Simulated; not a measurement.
# Ga4Au4Ca4, PBE: a self-consistent calculation at fixed positions

Program: an electronic-structure code (development build), plane waves with its own PAW datasets. The cell is strained, with displaced atoms. It was generated, and needn't be a real material.

## Input

Lengths are in Å, energies in eV and positions fractional. Keys for the starting density, mixing and convergence are left out.

```yaml
crystal:
  lattice:
    - [7.395243, -0.008797, -0.010256]
    - [-0.005487, 4.571542, 0.002364]
    - [-0.010891, 0.004026, 7.800088]
  atoms:
    - { symbol: Ga, position: [0.181522, 0.280673, 0.090242] }
    - { symbol: Ga, position: [0.336399, 0.765072, 0.61782] }
    - { symbol: Ga, position: [0.649298, 0.244592, 0.439507] }
    - { symbol: Ga, position: [0.840459, 0.78535, 0.919141] }
    - { symbol: Au, position: [0.288955, 0.215438, 0.391063] }
    - { symbol: Au, position: [0.217926, 0.757377, 0.88141] }
    - { symbol: Au, position: [0.777321, 0.212466, 0.11918] }
    - { symbol: Au, position: [0.690791, 0.73997, 0.581483] }
    - { symbol: Ca, position: [0.992742, 0.300355, 0.711994] }
    - { symbol: Ca, position: [0.508647, 0.802745, 0.219372] }
    - { symbol: Ca, position: [0.499037, 0.259403, 0.793119] }
    - { symbol: Ca, position: [0.958638, 0.754784, 0.280931] }
kpoints:
  mp_grid: { grid: [3, 4, 3], shift: [0.0, 0.0, 0.0] }
magnetization:
  spin_polarized: false
scf:
  occupations: { method: fermi_dirac }
  lower_state_search: "off"
hamiltonian:
  pseudopotentials: { kind: paw }
  xc: pbe
basis:
  ecutwfc: 420
```

## Result

- Free energy: -75003.5671 eV per cell, -6250.2973 eV per atom (its zero depends on the PAW datasets)
- Energy extrapolated to zero smearing: -75003.4616 eV per cell
- Valence electrons: 168
- k-points at the start of the run: 19
- Spin: not polarised

Electrons near each atom are the smooth valence density's integral over a sphere (radii in Å: Ga 1.40, Au 1.40, Ca 1.40). The spheres may overlap, only waves up to 11 Å⁻¹ are summed, and the values aren't ionic charges.

| Atom | Electrons |
|---|---|
| Ga 1 | 11.99 |
| Ga 2 | 12.31 |
| Ga 3 | 12.19 |
| Ga 4 | 12.01 |
| Au 5 | 17.92 |
| Au 6 | 18.00 |
| Au 7 | 17.96 |
| Au 8 | 17.98 |
| Ca 9 | 8.44 |
| Ca 10 | 8.52 |
| Ca 11 | 8.48 |
| Ca 12 | 8.49 |

Long-wave Fourier components of the smooth valence density, as its integral over the cell times exp(-iG·r), in electrons:

| h k l | d, Å | Re | Im |
|---|---|---|---|
| 0 0 1 | 7.800 | -2.28 | 0.27 |
| 1 0 0 | 7.395 | -6.25 | 1.13 |
| 1 0 -1 | 5.374 | 19.4 | -2.24 |
| 1 0 1 | 5.359 | 31.8 | -3.85 |
| 0 1 0 | 4.572 | 8.25 | 0.61 |
| 0 1 1 | 3.946 | -28.7 | -5.82 |
| 0 1 -1 | 3.942 | 31.5 | 6.99 |
| 0 0 2 | 3.900 | 5.98 | -1.53 |
| 1 -1 0 | 3.893 | -2.16 | 0.88 |
| 1 1 0 | 3.884 | -5.33 | 3.23 |
| 2 0 0 | 3.698 | -41.1 | 0.45 |
| 1 -1 -1 | 3.486 | -9.83 | 12.0 |
| 1 -1 1 | 3.480 | -9.30 | -0.60 |
| 1 1 -1 | 3.478 | 9.19 | 1.32 |

This state isn't known to be the ground state.
